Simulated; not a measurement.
# V4O10, a composed functional: a self-consistent calculation at fixed positions

Program: an electronic-structure code (development build), plane waves with its own PAW datasets. The cell is strained, with displaced atoms. It was generated, and needn't be a real material.

## Input

Lengths are in Å, energies in eV and positions fractional. Keys for the starting density, mixing and convergence are left out.

```yaml
crystal:
  lattice:
    - [6.97110239, -0.0193329, 0.03595117]
    - [-0.00970659, 3.46909678, 0.01750229]
    - [0.02434179, 0.0308162, 6.2436532]
  atoms:
    - { symbol: V, position: [0.09919323, 0.24912486, 0.8155205], spin: 2.0 }
    - { symbol: V, position: [0.90133454, 0.75044993, 0.18867979], spin: 2.0 }
    - { symbol: V, position: [0.2770308, 0.24804211, 0.25644997], spin: 2.0 }
    - { symbol: V, position: [0.72107836, 0.75633423, 0.74434463], spin: 2.0 }
    - { symbol: O, position: [0.82463827, 0.74995336, 0.43763602] }
    - { symbol: O, position: [0.17859952, 0.24180469, 0.56406491] }
    - { symbol: O, position: [0.96585057, 0.24351895, 0.1375994] }
    - { symbol: O, position: [0.02863949, 0.7551461, 0.84589322] }
    - { symbol: O, position: [0.49069824, 0.24295826, 0.32745643] }
    - { symbol: O, position: [0.50810883, 0.74339576, 0.67671781] }
    - { symbol: O, position: [0.29973688, 0.25737248, 0.95399638] }
    - { symbol: O, position: [0.7024627, 0.7508266, 0.04369546] }
    - { symbol: O, position: [0.20095628, 0.75758482, 0.2590688] }
    - { symbol: O, position: [0.79775881, 0.24361665, 0.74241738] }
kpoints:
  mp_grid: { grid: [3, 5, 3], shift: [0.0, 0.5, 0.5] }
magnetization:
  spin_polarized: true
scf:
  occupations: { method: fermi_dirac }
hamiltonian:
  pseudopotentials: { kind: paw }
  xc: { exchange: slater, correlation: lyp }
basis:
  ecutwfc: 420
```

## Result

- Free energy: -16836.7140 eV per cell, -1202.6224 eV per atom (its zero depends on the PAW datasets)
- Energy extrapolated to zero smearing: -16836.7139 eV per cell
- Valence electrons: 112
- k-points at the start of the run: 23
- Spin: collinear, with every site's spin moment under 0.01 μB

Electrons near each atom are the smooth valence density's integral over a sphere (radii in Å: V 1.40, O 0.95). The spheres may overlap, only waves up to 11 Å⁻¹ are summed, and the values aren't ionic charges.

| Atom | Electrons |
|---|---|
| V 1 | 14.84 |
| V 2 | 14.82 |
| V 3 | 14.62 |
| V 4 | 14.73 |
| O 5 | 5.67 |
| O 6 | 5.66 |
| O 7 | 5.79 |
| O 8 | 5.79 |
| O 9 | 5.65 |
| O 10 | 5.68 |
| O 11 | 5.73 |
| O 12 | 5.72 |
| O 13 | 5.75 |
| O 14 | 5.74 |

Long-wave Fourier components of the smooth valence density, as its integral over the cell times exp(-iG·r), in electrons:

| h k l | d, Å | Re | Im |
|---|---|---|---|
| 1 0 0 | 6.971 | 19.6 | 0.08 |
| 0 0 1 | 6.243 | 9.44 | 0.47 |
| 1 0 1 | 4.672 | -1.44 | 0.22 |
| 1 0 -1 | 4.630 | 21.8 | 0.26 |
| 2 0 0 | 3.485 | -14.2 | 0.31 |
| 0 1 0 | 3.469 | 1.41 | 0.01 |
| 0 0 2 | 3.122 | -31.0 | 0.40 |
| 1 -1 0 | 3.113 | 33.5 | 0.06 |
| 1 1 0 | 3.099 | -32.2 | 0.31 |
| 2 0 1 | 3.055 | 21.9 | 0.32 |
| 0 1 1 | 3.045 | -1.56 | -0.58 |
| 2 0 -1 | 3.032 | -17.9 | -0.18 |
| 0 1 -1 | 3.019 | 1.16 | -0.34 |
| 1 0 2 | 2.859 | 4.00 | -0.04 |

This state isn't known to be the ground state.
